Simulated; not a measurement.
# CH4, PBE: a self-consistent calculation at fixed positions

Program: an electronic-structure code (development build), plane waves with its own PAW datasets. The system is an isolated atom, molecule or cluster in a periodic box.

## Input

Lengths are in Å, energies in eV and positions fractional. Keys for the starting density, mixing and convergence are left out.

```yaml
crystal:
  lattice:
    - [10.729716, 0.0, 0.0]
    - [0.0, 10.759962, 0.0]
    - [0.0, 0.0, 10.690011]
  atoms:
    - { symbol: C, position: [0.496340372, 0.495779429, 0.510392848] }
    - { symbol: H, position: [0.465177464, 0.564642961, 0.558558437] }
    - { symbol: H, position: [0.436584261, 0.437735132, 0.459625578] }
    - { symbol: H, position: [0.563415739, 0.53452514, 0.438205823] }
    - { symbol: H, position: [0.560679074, 0.435357039, 0.561794177] }
kpoints:
  mp_grid: { grid: [1, 1, 1], shift: [0.0, 0.0, 0.0] }
magnetization:
  spin_polarized: false
scf:
  occupations: { method: gaussian, width: 0.0176 }
  lower_state_search: "off"
hamiltonian:
  pseudopotentials: { kind: paw }
  xc: pbe
basis:
  ecutwfc: 420
```

## Result

- Free energy: -315.1728 eV per cell, -63.0346 eV per atom (its zero depends on the PAW datasets)
- Energy extrapolated to zero smearing: -315.1728 eV per cell
- Valence electrons: 8
- k-points at the start of the run: 1
- Spin: not polarised

Electrons near each atom are the smooth valence density's integral over a sphere (radii in Å: C 1.06, H 0.66). The spheres may overlap, only waves up to 11 Å⁻¹ are summed, and the values aren't ionic charges.

| Atom | Electrons |
|---|---|
| C 1 | 4.74 |
| H 2 | 1.05 |
| H 3 | 0.92 |
| H 4 | 0.82 |
| H 5 | 0.86 |

Long-wave Fourier components of the smooth valence density, as its integral over the cell times exp(-iG·r), in electrons:

| h k l | d, Å | Re | Im |
|---|---|---|---|
| 0 1 0 | 10.760 | -7.46 | -0.26 |
| 1 0 0 | 10.730 | -7.47 | 0.06 |
| 0 0 1 | 10.690 | -7.45 | 0.36 |
| 1 1 0 | 7.598 | 6.97 | 0.17 |
| 1 -1 0 | 7.598 | 6.97 | -0.28 |
| 0 1 1 | 7.584 | 6.98 | -0.07 |
| 0 1 -1 | 7.584 | 6.95 | 0.57 |
| 1 0 1 | 7.573 | 6.96 | -0.38 |
| 1 0 -1 | 7.573 | 6.97 | 0.33 |
| 1 1 1 | 6.193 | -6.51 | 0.26 |
| 1 1 -1 | 6.193 | -6.49 | -0.62 |
| 1 -1 1 | 6.193 | -6.51 | 0.45 |
| 1 -1 -1 | 6.193 | -6.53 | 0.05 |
| 0 2 0 | 5.380 | 6.06 | 0.42 |

This state isn't known to be the ground state.
